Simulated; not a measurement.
# ZnY, r2SCAN: a self-consistent calculation at fixed positions

Program: an electronic-structure code (development build), plane waves with its own PAW datasets. The cell is a known structure type with other elements put in, at an estimated volume. It was generated, and needn't be a real material.

## Input

Lengths are in Å, energies in eV and positions fractional. Keys for the starting density, mixing and convergence are left out.

```yaml
crystal:
  lattice:
    - [3.597035, 0.0, 0.0]
    - [0.0, 3.597035, 0.0]
    - [0.0, 0.0, 3.597035]
  atoms:
    - { symbol: Zn, position: [0.5, 0.5, 0.5] }
    - { symbol: "Y", position: [0.0, 0.0, 0.0] }
kpoints:
  mp_grid: { grid: [5, 5, 5], shift: [0.5, 0.5, 0.5] }
magnetization:
  spin_polarized: false
scf:
  occupations: { method: gaussian, width: 0.0938 }
  lower_state_search: "off"
hamiltonian:
  pseudopotentials: { kind: paw }
  xc: r2scan
basis:
  ecutwfc: 500
```

## Result

- Free energy: -7186.1962 eV per cell, -3593.0981 eV per atom (its zero depends on the PAW datasets)
- Energy extrapolated to zero smearing: -7186.1906 eV per cell
- Valence electrons: 23
- k-points at the start of the run: 10
- Spin: not polarised

Electrons near each atom are the smooth valence density's integral over a sphere (radii in Å: Zn 1.40, Y 1.40). The spheres may overlap, only waves up to 11 Å⁻¹ are summed, and the values aren't ionic charges.

| Atom | Electrons |
|---|---|
| Zn 1 | 11.23 |
| Y 2 | 8.84 |

Long-wave Fourier components of the smooth valence density, as its integral over the cell times exp(-iG·r), in electrons:

| h k l | d, Å | Re | Im |
|---|---|---|---|
| 0 0 1 | 3.597 | -3.07 | 0.00 |
| 0 1 0 | 3.597 | -3.07 | 0.00 |
| 1 0 0 | 3.597 | -3.07 | 0.00 |
| 0 1 1 | 2.543 | 11.8 | 0.00 |
| 0 1 -1 | 2.543 | 11.8 | 0.00 |
| 1 0 1 | 2.543 | 11.8 | 0.00 |
| 1 0 -1 | 2.543 | 11.8 | 0.00 |
| 1 1 0 | 2.543 | 11.8 | 0.00 |
| 1 -1 0 | 2.543 | 11.8 | 0.00 |
| 1 1 1 | 2.077 | -3.33 | 0.00 |
| 1 1 -1 | 2.077 | -3.33 | 0.00 |
| 1 -1 1 | 2.077 | -3.33 | 0.00 |
| 1 -1 -1 | 2.077 | -3.33 | 0.00 |
| 0 0 2 | 1.798 | 8.05 | 0.00 |

This state isn't known to be the ground state.
